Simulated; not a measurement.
# F6RhCd, PBE with spin-orbit coupling: a self-consistent calculation at fixed positions

Program: an electronic-structure code (development build), plane waves with its own PAW datasets. The cell is a known structure type with other elements put in, at an estimated volume. It was generated, and needn't be a real material.

## Input

Lengths are in Å, energies in eV and positions fractional. Keys for the starting density, mixing and convergence are left out.

```yaml
crystal:
  lattice:
    - [2.517365, 4.360198, 0.0]
    - [-2.517365, 4.360198, 0.0]
    - [0.0, -2.906799, 4.641441]
  atoms:
    - { symbol: F, position: [0.244, 0.624, 0.775] }
    - { symbol: F, position: [0.907, 0.244, 0.775] }
    - { symbol: F, position: [0.624, 0.907, 0.775] }
    - { symbol: F, position: [0.756, 0.376, 0.225] }
    - { symbol: F, position: [0.093, 0.756, 0.225] }
    - { symbol: F, position: [0.376, 0.093, 0.225] }
    - { symbol: Rh, position: [0.0, 0.0, 0.0], spin: 1, spin_axis: [0.0, -0.53077, 0.84751] }
    - { symbol: Cd, position: [0.5, 0.5, 0.5] }
kpoints:
  mp_grid: { grid: [4, 4, 4], shift: [0.0, 0.0, 0.0] }
magnetization:
  noncollinear: true
  spin_orbit: true
scf:
  occupations: { method: fermi_dirac }
hamiltonian:
  pseudopotentials: { kind: paw_fr }
  xc: pbe
basis:
  ecutwfc: 420
```

## Result

- Free energy: -19508.8312 eV per cell, -2438.6039 eV per atom (its zero depends on the PAW datasets)
- Energy extrapolated to zero smearing: -19508.7478 eV per cell
- Valence electrons: 79
- k-points at the start of the run: 36
- Spin: spinor wavefunctions
- Total spin moment of the cell: about (-0.1, -0.9, 0.0) μB

Electrons near each atom are the smooth valence density's integral over a sphere (radii in Å: F 0.96, Rh 1.40, Cd 1.40). The spheres may overlap, only waves up to 11 Å⁻¹ are summed, and the values aren't ionic charges. The spin moments are the program's own, under a smooth weight round each atom that overlaps its neighbours', so an atom can show some of a neighbour's spin and they needn't add up to the total.

| Atom | Electrons | Spin moment (x, y, z), μB |
|---|---|---|
| F 1 | 6.75 | -0.01, -0.08, 0.00 |
| F 2 | 6.75 | -0.01, -0.08, 0.00 |
| F 3 | 6.75 | -0.01, -0.08, -0.01 |
| F 4 | 6.75 | -0.01, -0.08, 0.00 |
| F 5 | 6.75 | -0.01, -0.08, 0.00 |
| F 6 | 6.75 | -0.01, -0.08, -0.01 |
| Rh 7 | 17.38 | -0.08, -0.52, -0.01 |
| Cd 8 | 18.96 | 0.00, -0.02, 0.00 |

Long-wave Fourier components of the smooth valence density, as its integral over the cell times exp(-iG·r), in electrons:

| h k l | d, Å | Re | Im |
|---|---|---|---|
| 0 0 1 | 4.641 | 2.93 | 0.00 |
| 0 1 0 | 4.161 | -1.09 | 0.00 |
| 1 0 0 | 4.161 | -1.09 | 0.00 |
| 1 1 -1 | 4.161 | -1.09 | 0.00 |
| 0 1 -1 | 3.695 | 30.3 | 0.00 |
| 1 0 -1 | 3.695 | 30.3 | 0.00 |
| 1 1 0 | 3.695 | 30.3 | 0.00 |
| 0 1 1 | 2.720 | 19.8 | 0.00 |
| 1 0 1 | 2.720 | 19.8 | 0.00 |
| 1 1 -2 | 2.720 | 19.8 | 0.00 |
| 1 -1 0 | 2.517 | 6.57 | 0.00 |
| 1 2 -1 | 2.517 | 6.57 | 0.00 |
| 2 1 -1 | 2.517 | 6.57 | 0.00 |
| 0 1 -2 | 2.347 | -3.61 | 0.00 |

This state isn't known to be the ground state.
